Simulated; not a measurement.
# ReN2F6S, a composed functional: a self-consistent calculation at fixed positions

Program: an electronic-structure code (development build), plane waves with its own PAW datasets. The cell is a crystal's, with a point defect. It was generated, and needn't be a real material.

## Input

Lengths are in Å, energies in eV and positions fractional. Keys for the starting density, mixing and convergence are left out.

```yaml
crystal:
  lattice:
    - [3.267209, 5.556324, -0.012736]
    - [-3.200001, 5.517522, -0.003396]
    - [-0.007267, -0.007247, 5.045028]
  atoms:
    - { symbol: Re, position: [0.996298, 0.002461, 0.986659] }
    - { symbol: "N", position: [0.671074, 0.644912, 0.712697] }
    - { symbol: "N", position: [0.325329, 0.353647, 0.296024] }
    - { symbol: F, position: [0.331319, 0.838713, 0.242968] }
    - { symbol: F, position: [0.850859, 0.307952, 0.218098] }
    - { symbol: F, position: [0.845645, 0.848557, 0.229107] }
    - { symbol: F, position: [0.138945, 0.168968, 0.779964] }
    - { symbol: F, position: [0.132125, 0.702936, 0.772802] }
    - { symbol: F, position: [0.690073, 0.157095, 0.765741] }
    - { symbol: S, position: [0.524283, 0.478268, 0.902183] }
kpoints:
  mp_grid: { grid: [3, 3, 4], shift: [0.0, 0.0, 0.5] }
magnetization:
  spin_polarized: false
scf:
  occupations: { method: fermi_dirac }
  lower_state_search: "off"
hamiltonian:
  pseudopotentials: { kind: paw }
  xc: { exchange: pbe, correlation: lda }
total_charge: 2
basis:
  ecutwfc: 420
```

## Result

- Free energy: -17544.8720 eV per cell, -1754.4872 eV per atom (its zero depends on the PAW datasets)
- Energy extrapolated to zero smearing: -17544.5700 eV per cell
- Valence electrons: 71
- k-points at the start of the run: 18
- Spin: not polarised

Electrons near each atom are the smooth valence density's integral over a sphere (radii in Å: Re 1.40, N 1.02, F 0.96, S 1.32). The spheres may overlap, only waves up to 11 Å⁻¹ are summed, and the values aren't ionic charges.

| Atom | Electrons |
|---|---|
| Re 1 | 13.03 |
| N 2 | 4.04 |
| N 3 | 3.83 |
| F 4 | 6.46 |
| F 5 | 6.53 |
| F 6 | 6.49 |
| F 7 | 6.52 |
| F 8 | 6.57 |
| F 9 | 6.60 |
| S 10 | 4.78 |

Long-wave Fourier components of the smooth valence density, as its integral over the cell times exp(-iG·r), in electrons:

| h k l | d, Å | Re | Im |
|---|---|---|---|
| 1 0 0 | 5.614 | 14.0 | 2.12 |
| 0 1 0 | 5.555 | 12.0 | -0.77 |
| 1 1 0 | 5.537 | 21.4 | -0.46 |
| 0 0 1 | 5.045 | 17.4 | 3.21 |
| 1 0 -1 | 3.760 | 8.52 | 0.67 |
| 1 0 1 | 3.745 | 11.1 | 1.76 |
| 0 1 1 | 3.737 | 12.2 | -2.49 |
| 1 1 -1 | 3.734 | 16.1 | -3.34 |
| 0 1 -1 | 3.733 | 5.21 | 0.00 |
| 1 1 1 | 3.724 | 10.9 | 2.43 |
| 1 -1 0 | 3.233 | 6.82 | 0.74 |
| 2 1 0 | 3.222 | 1.70 | 2.60 |
| 1 2 0 | 3.189 | 1.38 | 0.19 |
| 2 0 0 | 2.807 | -5.14 | 0.00 |

This state isn't known to be the ground state.
